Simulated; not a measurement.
# Cl4Se4Hg6, a composed functional: a self-consistent calculation at fixed positions

Program: an electronic-structure code (development build), plane waves with its own PAW datasets. The cell is a known structure type with other elements put in, at an estimated volume. It was generated, and needn't be a real material.

## Input

Lengths are in Å, energies in eV and positions fractional. Keys for the starting density, mixing and convergence are left out.

```yaml
crystal:
  lattice:
    - [-4.590768, 4.590768, 4.590768]
    - [4.590768, -4.590768, 4.590768]
    - [4.590768, 4.590768, -4.590768]
  atoms:
    - { symbol: Cl, position: [0.05, 0.05, 0.05] }
    - { symbol: Cl, position: [0.5, 0.0, 0.45] }
    - { symbol: Cl, position: [0.45, 0.5, 0.0] }
    - { symbol: Cl, position: [0.0, 0.45, 0.5] }
    - { symbol: Se, position: [0.56, 0.56, 0.56] }
    - { symbol: Se, position: [0.5, 0.0, 0.94] }
    - { symbol: Se, position: [0.94, 0.5, 0.0] }
    - { symbol: Se, position: [0.0, 0.94, 0.5] }
    - { symbol: Hg, position: [0.25, 0.562, 0.312] }
    - { symbol: Hg, position: [0.75, 0.938, 0.188] }
    - { symbol: Hg, position: [0.312, 0.25, 0.562] }
    - { symbol: Hg, position: [0.188, 0.75, 0.938] }
    - { symbol: Hg, position: [0.562, 0.312, 0.25] }
    - { symbol: Hg, position: [0.938, 0.188, 0.75] }
kpoints:
  mp_grid: { grid: [3, 3, 3], shift: [0.0, 0.0, 0.0] }
magnetization:
  spin_polarized: false
scf:
  occupations: { method: fermi_dirac }
  lower_state_search: "off"
hamiltonian:
  pseudopotentials: { kind: paw }
  xc: { exchange: r2scan, correlation: pbesol }
basis:
  ecutwfc: 500
```

## Result

- Free energy: -109342.5979 eV per cell, -7810.1856 eV per atom (its zero depends on the PAW datasets)
- Energy extrapolated to zero smearing: -109342.5979 eV per cell
- Valence electrons: 212
- k-points at the start of the run: 4
- Spin: not polarised

Electrons near each atom are the smooth valence density's integral over a sphere (radii in Å: Cl 1.28, Se 1.40, Hg 1.40). The spheres may overlap, only waves up to 11 Å⁻¹ are summed, and the values aren't ionic charges.

| Atom | Electrons |
|---|---|
| Cl 1 | 6.20 |
| Cl 2 | 6.20 |
| Cl 3 | 6.20 |
| Cl 4 | 6.20 |
| Se 5 | 14.98 |
| Se 6 | 14.98 |
| Se 7 | 14.98 |
| Se 8 | 14.98 |
| Hg 9 | 18.47 |
| Hg 10 | 18.47 |
| Hg 11 | 18.47 |
| Hg 12 | 18.47 |
| Hg 13 | 18.47 |
| Hg 14 | 18.47 |

Long-wave Fourier components of the smooth valence density, as its integral over the cell times exp(-iG·r), in electrons:

| h k l | d, Å | Re | Im |
|---|---|---|---|
| 0 0 1 | 6.492 | 0.00 | -12.5 |
| 0 1 0 | 6.492 | 0.00 | -12.5 |
| 0 1 -1 | 6.492 | 0.00 | 12.5 |
| 1 0 0 | 6.492 | 0.00 | -12.5 |
| 1 0 -1 | 6.492 | 0.00 | -12.5 |
| 1 -1 0 | 6.492 | 0.00 | 12.5 |
| 1 1 -1 | 4.591 | -52.2 | 0.00 |
| 1 -1 1 | 4.591 | -52.2 | 0.00 |
| 1 -1 -1 | 4.591 | -52.2 | 0.00 |
| 0 1 1 | 3.748 | 16.2 | 26.8 |
| 0 1 -2 | 3.748 | 16.2 | 26.8 |
| 0 2 -1 | 3.748 | -16.2 | 26.8 |
| 1 0 1 | 3.748 | 16.2 | 26.8 |
| 1 0 -2 | 3.748 | -16.2 | -26.8 |

This state isn't known to be the ground state.
